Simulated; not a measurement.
# Cr2Cl4, a composed functional: a self-consistent calculation at fixed positions

Program: an electronic-structure code (development build), plane waves with its own PAW datasets. The cell matches entry 9009085 of the Crystallography Open Database, at 1.034 times its volume per atom.

## Input

Lengths are in Å, energies in eV and positions fractional. Keys for the starting density, mixing and convergence are left out.

```yaml
crystal:
  lattice:
    - [6.0418857, 0.0, 0.0]
    - [0.0, 6.69927199, 0.0]
    - [0.0, 0.0, 3.52763597]
  atoms:
    - { symbol: Cr, position: [0.0, 0.0, 0.0], spin: 3.0 }
    - { symbol: Cr, position: [0.5, 0.5, 0.5], spin: -3.0 }
    - { symbol: Cl, position: [0.278, 0.362, 0.0] }
    - { symbol: Cl, position: [0.722, 0.638, 0.0] }
    - { symbol: Cl, position: [0.778, 0.138, 0.5] }
    - { symbol: Cl, position: [0.222, 0.862, 0.5] }
kpoints:
  mp_grid: { grid: [3, 3, 5], shift: [0, 0, 0] }
magnetization:
  spin_polarized: true
scf:
  occupations: { method: fermi_dirac }
hamiltonian:
  pseudopotentials: { kind: paw }
  xc:
    exchange: pbe
    correlation: pbe
    exx: [{ coeff: 0.216, omega: 0.484 }, { coeff: 0.13 }]
basis:
  ecutwfc: 420
```

## Result

- Free energy: -11082.4066 eV per cell, -1847.0678 eV per atom (its zero depends on the PAW datasets)
- Energy extrapolated to zero smearing: -11082.4066 eV per cell
- Valence electrons: 56
- k-points at the start of the run: 15
- Spin: collinear
- Total spin moment of the cell: about 0.0 μB

Electrons near each atom are the smooth valence density's integral over a sphere (radii in Å: Cr 1.40, Cl 1.28). The spheres may overlap, only waves up to 11 Å⁻¹ are summed, and the values aren't ionic charges. The spin moments are the program's own, from other spheres that don't overlap.

| Atom | Electrons | Spin moment, μB |
|---|---|---|
| Cr 1 | 13.00 | 3.45 |
| Cr 2 | 13.00 | -3.45 |
| Cl 3 | 6.29 | 0.03 |
| Cl 4 | 6.29 | 0.03 |
| Cl 5 | 6.29 | -0.03 |
| Cl 6 | 6.29 | -0.03 |

Long-wave Fourier components of the smooth valence density, as its integral over the cell times exp(-iG·r), in electrons:

| h k l | d, Å | Re | Im |
|---|---|---|---|
| 1 1 0 | 4.487 | 24.9 | 0.00 |
| 1 -1 0 | 4.487 | 24.9 | 0.00 |
| 0 2 0 | 3.350 | 17.4 | 0.00 |
| 0 1 1 | 3.121 | 9.46 | 0.00 |
| 0 1 -1 | 3.121 | 9.46 | 0.00 |
| 1 0 1 | 3.046 | 16.3 | 0.00 |
| 1 0 -1 | 3.046 | 16.3 | 0.00 |
| 2 0 0 | 3.021 | 5.59 | 0.00 |
| 1 2 0 | 2.929 | 13.1 | 0.00 |
| 1 -2 0 | 2.929 | -13.1 | 0.00 |
| 1 1 1 | 2.773 | -9.36 | 0.00 |
| 1 1 -1 | 2.773 | -9.36 | 0.00 |
| 1 -1 1 | 2.773 | 9.36 | 0.00 |
| 1 -1 -1 | 2.773 | 9.36 | 0.00 |

This state isn't known to be the ground state.
